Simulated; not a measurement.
# Sr2Ir4, r2SCAN: a self-consistent calculation at fixed positions

Program: an electronic-structure code (development build), plane waves with its own PAW datasets. The cell matches entry 1523825 of the Crystallography Open Database, at 1.014 times its volume per atom.

## Input

Lengths are in Å, energies in eV and positions fractional. Keys for the starting density, mixing and convergence are left out.

```yaml
crystal:
  lattice:
    - [0.0, 3.94318313, 3.94318313]
    - [3.94318313, 0.0, 3.94318313]
    - [3.94318313, 3.94318313, 0.0]
  atoms:
    - { symbol: Sr, position: [0.0, 0.0, 0.0] }
    - { symbol: Sr, position: [0.25, 0.25, 0.25] }
    - { symbol: Ir, position: [0.625, 0.625, 0.625] }
    - { symbol: Ir, position: [0.125, 0.625, 0.625] }
    - { symbol: Ir, position: [0.625, 0.625, 0.125] }
    - { symbol: Ir, position: [0.625, 0.125, 0.625] }
kpoints:
  mp_grid: { grid: [4, 4, 4], shift: [0.0, 0.0, 0.0] }
magnetization:
  spin_polarized: false
scf:
  occupations: { method: fermi_dirac }
  lower_state_search: "off"
hamiltonian:
  pseudopotentials: { kind: paw }
  xc: r2scan
basis:
  ecutwfc: 500
```

## Result

- Free energy: -54906.8261 eV per cell, -9151.1377 eV per atom (its zero depends on the PAW datasets)
- Energy extrapolated to zero smearing: -54906.7355 eV per cell
- Valence electrons: 88
- k-points at the start of the run: 8
- Spin: not polarised

Electrons near each atom are the smooth valence density's integral over a sphere (radii in Å: Sr 1.40, Ir 1.40). The spheres may overlap, only waves up to 11 Å⁻¹ are summed, and the values aren't ionic charges.

| Atom | Electrons |
|---|---|
| Sr 1 | 8.14 |
| Sr 2 | 8.14 |
| Ir 3 | 15.89 |
| Ir 4 | 15.89 |
| Ir 5 | 15.89 |
| Ir 6 | 15.89 |

Long-wave Fourier components of the smooth valence density, as its integral over the cell times exp(-iG·r), in electrons:

| h k l | d, Å | Re | Im |
|---|---|---|---|
| 0 0 1 | 4.553 | -12.1 | 12.1 |
| 0 1 0 | 4.553 | -12.1 | 12.1 |
| 1 0 0 | 4.553 | -12.1 | 12.1 |
| 1 1 1 | 4.553 | -12.1 | -12.1 |
| 0 1 -1 | 2.788 | 8.20 | 0.00 |
| 1 0 -1 | 2.788 | 8.20 | 0.00 |
| 1 1 2 | 2.788 | 8.20 | 0.00 |
| 1 2 1 | 2.788 | 8.20 | 0.00 |
| 1 -1 0 | 2.788 | 8.20 | 0.00 |
| 2 1 1 | 2.788 | 8.20 | 0.00 |
| 0 1 2 | 2.378 | 14.0 | 14.0 |
| 0 2 1 | 2.378 | 14.0 | 14.0 |
| 1 0 2 | 2.378 | 14.0 | 14.0 |
| 1 1 -1 | 2.378 | 14.0 | -14.0 |

This state isn't known to be the ground state.
